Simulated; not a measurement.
# Hg2Zn2, r2SCAN: a self-consistent calculation at fixed positions

Program: an electronic-structure code (development build), plane waves with its own PAW datasets. The cell is a known structure type with other elements put in, at an estimated volume. It was generated, and needn't be a real material.

## Input

Lengths are in Å, energies in eV and positions fractional. Keys for the starting density, mixing and convergence are left out.

```yaml
crystal:
  lattice:
    - [2.192182, 3.796969, 0.0]
    - [-2.192182, 3.796969, 0.0]
    - [0.0, 0.0, 7.068064]
  atoms:
    - { symbol: Hg, position: [0.3333, 0.3334, 0.382] }
    - { symbol: Hg, position: [0.6666, 0.6667, 0.882] }
    - { symbol: Zn, position: [0.3333, 0.3334, 0.0] }
    - { symbol: Zn, position: [0.6666, 0.6667, 0.5] }
kpoints:
  mp_grid: { grid: [5, 5, 3], shift: [0.0, 0.0, 0.0] }
magnetization:
  spin_polarized: false
scf:
  occupations: { method: fermi_dirac }
  lower_state_search: "off"
hamiltonian:
  pseudopotentials: { kind: paw }
  xc: r2scan
basis:
  ecutwfc: 500
```

## Result

- Free energy: -34305.7312 eV per cell, -8576.4328 eV per atom (its zero depends on the PAW datasets)
- Energy extrapolated to zero smearing: -34305.7145 eV per cell
- Valence electrons: 64
- k-points at the start of the run: 18
- Spin: not polarised

Electrons near each atom are the smooth valence density's integral over a sphere (radii in Å: Hg 1.40, Zn 1.40). The spheres may overlap, only waves up to 11 Å⁻¹ are summed, and the values aren't ionic charges.

| Atom | Electrons |
|---|---|
| Hg 1 | 18.60 |
| Hg 2 | 18.60 |
| Zn 3 | 11.12 |
| Zn 4 | 11.12 |

Long-wave Fourier components of the smooth valence density, as its integral over the cell times exp(-iG·r), in electrons:

| h k l | d, Å | Re | Im |
|---|---|---|---|
| 0 1 0 | 3.797 | -24.1 | 0.01 |
| 1 0 0 | 3.797 | -24.1 | -0.01 |
| 1 1 0 | 3.797 | -24.1 | 0.00 |
| 0 0 2 | 3.534 | 20.7 | 28.0 |
| 0 1 1 | 3.345 | -15.9 | 1.95 |
| 0 1 -1 | 3.345 | 15.9 | 1.94 |
| 1 0 1 | 3.345 | -15.9 | 1.94 |
| 1 0 -1 | 3.345 | 15.9 | 1.95 |
| 1 1 1 | 3.345 | 15.9 | -1.95 |
| 1 1 -1 | 3.345 | -15.9 | -1.95 |
| 0 1 2 | 2.587 | -8.69 | -10.8 |
| 0 1 -2 | 2.587 | -8.68 | 10.8 |
| 1 0 2 | 2.587 | -8.68 | -10.8 |
| 1 0 -2 | 2.587 | -8.69 | 10.8 |

This state isn't known to be the ground state.
